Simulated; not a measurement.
# LaFeGe3, a composed functional +U: a self-consistent calculation at fixed positions

Program: an electronic-structure code (development build), plane waves with its own PAW datasets. The cell is a slab in vacuum. It was generated, and needn't be a real material.

## Input

Lengths are in Å, energies in eV and positions fractional. Keys for the starting density, mixing and convergence are left out.

```yaml
crystal:
  lattice:
    - [4.500507, 0.0, 0.0]
    - [2.24537, -5.53536, 0.0]
    - [0.0, 0.0, 19.8783826]
  atoms:
    - { symbol: La, position: [0.923876, 0.112839, 0.49527373] }
    - { symbol: Fe, position: [0.591156, 0.721298, 0.42760018] }
    - { symbol: Ge, position: [0.315613, 0.398711, 0.57239982] }
    - { symbol: Ge, position: [0.647721, 0.693774, 0.55457286] }
    - { symbol: Ge, position: [0.221299, 0.546546, 0.42972623] }
kpoints:
  mp_grid: { grid: [4, 3, 1], shift: [0.0, 0.5, 0.0] }
magnetization:
  spin_polarized: false
scf:
  occupations: { method: fermi_dirac }
  lower_state_search: "off"
hamiltonian:
  pseudopotentials: { kind: paw }
  xc:
    exchange: { pbe: { weight: 1.0, kappa: 0.579, mu: 0.2447 } }
    correlation: { pbe: { weight: 1.0, beta: 0.0734 } }
  hubbard:
    projectors: all-electron-ortho-atomic
    sites: [{ species: Fe, l: d, u_eff: 4.73 }]
efield:
  axis: 3
  dipole_correction: true
  amplitude: 0.037
basis:
  ecutwfc: 420
```

## Result

- Free energy: -23642.3151 eV per cell, -4728.4630 eV per atom (its zero depends on the PAW datasets)
- Energy extrapolated to zero smearing: -23642.2648 eV per cell
- Valence electrons: 69
- k-points at the start of the run: 7
- Spin: not polarised

Electrons near each atom are the smooth valence density's integral over a sphere (radii in Å: La 1.40, Fe 1.40, Ge 1.40). The spheres may overlap, only waves up to 11 Å⁻¹ are summed, and the values aren't ionic charges.

| Atom | Electrons |
|---|---|
| La 1 | 8.09 |
| Fe 2 | 15.48 |
| Ge 3 | 12.66 |
| Ge 4 | 12.69 |
| Ge 5 | 12.81 |

Eigenvalues of the Hubbard occupation matrices (for one spin):

- Fe 2 3d: 0.04 0.72 0.85 0.93 0.95

Long-wave Fourier components of the smooth valence density, as its integral over the cell times exp(-iG·r), in electrons:

| h k l | d, Å | Re | Im |
|---|---|---|---|
| 0 0 1 | 19.878 | -62.9 | -2.47 |
| 0 0 2 | 9.939 | 46.4 | 4.06 |
| 0 0 3 | 6.626 | -23.9 | -4.25 |
| 0 1 0 | 5.535 | -22.7 | 16.9 |
| 0 1 1 | 5.332 | 26.8 | -14.9 |
| 0 1 -1 | 5.332 | 13.2 | -15.4 |
| 0 0 4 | 4.970 | 0.99 | 2.93 |
| 0 1 2 | 4.836 | -24.2 | 9.96 |
| 0 1 -2 | 4.836 | -0.83 | 10.7 |
| 0 1 3 | 4.248 | 15.5 | -3.34 |
| 0 1 -3 | 4.248 | -10.9 | -3.79 |
| 1 0 0 | 4.170 | -15.1 | -2.45 |
| 1 1 0 | 4.168 | -6.56 | -0.85 |
| 1 0 1 | 4.082 | 13.2 | 1.18 |

This state isn't known to be the ground state.
